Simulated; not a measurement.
# Eu3Tm3Ag3, PBE: a self-consistent calculation at fixed positions

Program: an electronic-structure code (development build), plane waves with its own PAW datasets. The cell is a known structure type with other elements put in, at an estimated volume. It was generated, and needn't be a real material.

## Input

Lengths are in Å, energies in eV and positions fractional. Keys for the starting density, mixing and convergence are left out.

```yaml
crystal:
  lattice:
    - [7.56550499, 0.0, 0.0]
    - [-3.7827525, 6.55192207, 0.0]
    - [0.0, 0.0, 4.43981599]
  atoms:
    - { symbol: Eu, position: [0.0, 0.0, 0.0], spin: 7.0 }
    - { symbol: Tm, position: [0.58159, 0.0, 0.0], spin: -2.0 }
    - { symbol: Tm, position: [0.41841, 0.41841, 0.0], spin: 2.0 }
    - { symbol: Tm, position: [0.0, 0.58159, 0.0], spin: -2.0 }
    - { symbol: Eu, position: [0.3333, 0.6667, 0.5], spin: 7.0 }
    - { symbol: Eu, position: [0.6667, 0.3333, 0.5], spin: -7.0 }
    - { symbol: Ag, position: [0.25011, 0.0, 0.5], spin: 0.0 }
    - { symbol: Ag, position: [0.74989, 0.74989, 0.5], spin: 0.0 }
    - { symbol: Ag, position: [0.0, 0.25011, 0.5], spin: 0.0 }
kpoints:
  mp_grid: { grid: [3, 3, 4], shift: [0.0, 0.0, 0.5] }
magnetization:
  spin_polarized: true
scf:
  occupations: { method: methfessel_paxton, width: 0.0176 }
hamiltonian:
  pseudopotentials: { kind: paw }
  xc: pbe
basis:
  ecutwfc: 420
```

## Result

- Free energy: -87804.5341 eV per cell, -9756.0593 eV per atom (its zero depends on the PAW datasets)
- Energy extrapolated to zero smearing: -87804.5341 eV per cell
- Valence electrons: 177
- k-points at the start of the run: 18 (the crystal's symmetry wasn't imposed)
- Spin: collinear
- Total spin moment of the cell: about 6.0 μB

Electrons near each atom are the smooth valence density's integral over a sphere (radii in Å: Eu 1.40, Tm 1.40, Ag 1.40). The spheres may overlap, only waves up to 11 Å⁻¹ are summed, and the values aren't ionic charges. The spin moments are the program's own, from other spheres that don't overlap.

| Atom | Electrons | Spin moment, μB |
|---|---|---|
| Eu 1 | 15.02 | 6.71 |
| Tm 2 | 20.92 | -1.20 |
| Tm 3 | 20.92 | 1.26 |
| Tm 4 | 20.92 | -1.20 |
| Eu 5 | 15.09 | 6.71 |
| Eu 6 | 15.09 | -6.68 |
| Ag 7 | 18.18 | 0.01 |
| Ag 8 | 18.18 | 0.01 |
| Ag 9 | 18.18 | 0.01 |

Long-wave Fourier components of the smooth valence density, as its integral over the cell times exp(-iG·r), in electrons:

| h k l | d, Å | Re | Im |
|---|---|---|---|
| 0 1 0 | 6.552 | 1.80 | 0.00 |
| 1 -1 0 | 6.552 | 1.78 | 0.00 |
| 1 0 0 | 6.552 | 1.80 | 0.00 |
| 0 0 1 | 4.440 | -3.08 | 0.00 |
| 1 -2 0 | 3.783 | -1.49 | 3.25 |
| 1 1 0 | 3.783 | -1.50 | 3.25 |
| 2 -1 0 | 3.783 | -1.50 | -3.25 |
| 0 1 1 | 3.675 | -4.63 | 0.00 |
| 0 1 -1 | 3.675 | -4.63 | 0.00 |
| 1 -1 1 | 3.675 | -4.62 | 0.00 |
| 1 -1 -1 | 3.675 | -4.62 | 0.00 |
| 1 0 1 | 3.675 | -4.63 | 0.00 |
| 1 0 -1 | 3.675 | -4.63 | 0.00 |
| 0 2 0 | 3.276 | 20.2 | -0.01 |

A later search on this cell and these settings reached a state 3.2 meV per atom lower, so the state above isn't the ground state. An open f shell has many self-consistent states, and a run often ends in a higher one.
